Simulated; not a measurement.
# B6Ni3Er2, a composed functional: a self-consistent calculation at fixed positions

Program: an electronic-structure code (development build), plane waves with its own PAW datasets. The cell is strained, with displaced atoms. It was generated, and needn't be a real material.

## Input

Lengths are in Å, energies in eV and positions fractional. Keys for the starting density, mixing and convergence are left out.

```yaml
crystal:
  lattice:
    - [3.891886, 4.367981, -0.000987]
    - [3.873155, -4.35127, -0.025424]
    - [0.011873, -0.009801, -3.535959]
  atoms:
    - { symbol: B, position: [0.34943, 0.323684, 0.512443] }
    - { symbol: B, position: [0.671275, 0.660224, 0.53571] }
    - { symbol: Ni, position: [0.990522, 0.991127, 0.492174] }
    - { symbol: B, position: [0.380949, 0.061075, 0.462765] }
    - { symbol: B, position: [0.615419, 0.918609, 0.450353] }
    - { symbol: B, position: [0.094979, 0.412637, 0.471066] }
    - { symbol: B, position: [0.947572, 0.623262, 0.494237] }
    - { symbol: Ni, position: [0.23961, 0.240521, 0.996028] }
    - { symbol: Ni, position: [0.766442, 0.772568, 0.025419] }
    - { symbol: Er, position: [0.277358, 0.730859, 0.987467] }
    - { symbol: Er, position: [0.741857, 0.264722, 0.979695] }
kpoints:
  mp_grid: { grid: [3, 3, 5], shift: [0.0, 0.5, 0.0] }
magnetization:
  spin_polarized: false
scf:
  occupations: { method: fermi_dirac, width: 0.1387 }
  lower_state_search: "off"
hamiltonian:
  pseudopotentials: { kind: paw }
  xc: { exchange: { rpbe: 0.89, slater: 0.11 }, correlation: lda }
basis:
  ecutwfc: 420
```

## Result

- Free energy: -42837.5153 eV per cell, -3894.3196 eV per atom (its zero depends on the PAW datasets)
- Energy extrapolated to zero smearing: -42836.6393 eV per cell
- Valence electrons: 116
- k-points at the start of the run: 23
- Spin: not polarised

Electrons near each atom are the smooth valence density's integral over a sphere (radii in Å: B 1.15, Ni 1.38, Er 1.40). The spheres may overlap, only waves up to 11 Å⁻¹ are summed, and the values aren't ionic charges.

| Atom | Electrons |
|---|---|
| B 1 | 3.57 |
| B 2 | 3.47 |
| Ni 3 | 17.94 |
| B 4 | 3.35 |
| B 5 | 3.42 |
| B 6 | 3.36 |
| B 7 | 3.39 |
| Ni 8 | 18.36 |
| Ni 9 | 18.44 |
| Er 10 | 20.14 |
| Er 11 | 20.08 |

Long-wave Fourier components of the smooth valence density, as its integral over the cell times exp(-iG·r), in electrons:

| h k l | d, Å | Re | Im |
|---|---|---|---|
| 1 0 0 | 5.811 | 13.2 | 0.71 |
| 0 1 0 | 5.786 | 13.9 | 1.35 |
| 1 -1 0 | 4.359 | 13.2 | 2.96 |
| 1 1 0 | 3.882 | 9.59 | 2.66 |
| 0 0 1 | 3.536 | 35.9 | -0.21 |
| 0 1 1 | 3.029 | -9.81 | -3.36 |
| 1 0 1 | 3.022 | -12.0 | -1.66 |
| 1 0 -1 | 3.019 | -15.1 | 0.51 |
| 0 1 -1 | 3.005 | -15.9 | 0.64 |
| 2 0 0 | 2.906 | -40.0 | 5.67 |
| 0 2 0 | 2.893 | -39.7 | 2.82 |
| 1 -1 -1 | 2.754 | -14.4 | 7.19 |
| 1 -1 1 | 2.739 | -13.7 | -1.60 |
| 2 -1 0 | 2.726 | 21.2 | -0.06 |

This state isn't known to be the ground state.
